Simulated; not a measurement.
# NH3, r2SCAN: a self-consistent calculation at fixed positions

Program: an electronic-structure code (development build), plane waves with its own PAW datasets. The system is an isolated atom, molecule or cluster in a periodic box.

## Input

Lengths are in Å, energies in eV and positions fractional. Keys for the starting density, mixing and convergence are left out.

```yaml
crystal:
  lattice:
    - [10.58395, 0.0, 0.0]
    - [0.0, 11.208027, 0.0]
    - [0.0, 0.0, 11.183313]
  atoms:
    - { symbol: "N", position: [0.53123089, 0.486905851, 0.518011191] }
    - { symbol: H, position: [0.542316133, 0.524345877, 0.433154573] }
    - { symbol: H, position: [0.457683867, 0.432199457, 0.512728241] }
    - { symbol: H, position: [0.481445495, 0.567800543, 0.566845427] }
kpoints:
  mp_grid: { grid: [1, 1, 1], shift: [0.0, 0.0, 0.0] }
magnetization:
  spin_polarized: false
scf:
  occupations: { method: fermi_dirac }
  lower_state_search: "off"
hamiltonian:
  pseudopotentials: { kind: paw }
  xc: r2scan
basis:
  ecutwfc: 500
```

## Result

- Free energy: -433.1809 eV per cell, -108.2952 eV per atom (its zero depends on the PAW datasets)
- Energy extrapolated to zero smearing: -433.1809 eV per cell
- Valence electrons: 8
- k-points at the start of the run: 1
- Spin: not polarised

Electrons near each atom are the smooth valence density's integral over a sphere (radii in Å: N 1.02, H 0.66). The spheres may overlap, only waves up to 11 Å⁻¹ are summed, and the values aren't ionic charges.

| Atom | Electrons |
|---|---|
| N 1 | 5.29 |
| H 2 | 0.92 |
| H 3 | 1.02 |
| H 4 | 0.73 |

Long-wave Fourier components of the smooth valence density, as its integral over the cell times exp(-iG·r), in electrons:

| h k l | d, Å | Re | Im |
|---|---|---|---|
| 0 1 0 | 11.208 | -7.58 | -0.32 |
| 0 0 1 | 11.183 | -7.57 | 0.70 |
| 1 0 0 | 10.584 | -7.52 | 0.98 |
| 0 1 1 | 7.917 | 7.17 | -0.31 |
| 0 1 -1 | 7.917 | 7.16 | 0.98 |
| 1 1 0 | 7.695 | 7.16 | -0.67 |
| 1 -1 0 | 7.695 | 7.09 | -1.26 |
| 1 0 1 | 7.687 | 7.09 | -1.59 |
| 1 0 -1 | 7.687 | 7.14 | -0.27 |
| 1 1 1 | 6.339 | -6.75 | 1.24 |
| 1 1 -1 | 6.339 | -6.81 | -0.04 |
| 1 -1 1 | 6.339 | -6.68 | 1.80 |
| 1 -1 -1 | 6.339 | -6.74 | 0.65 |
| 0 2 0 | 5.604 | 6.45 | 0.58 |

This state isn't known to be the ground state.
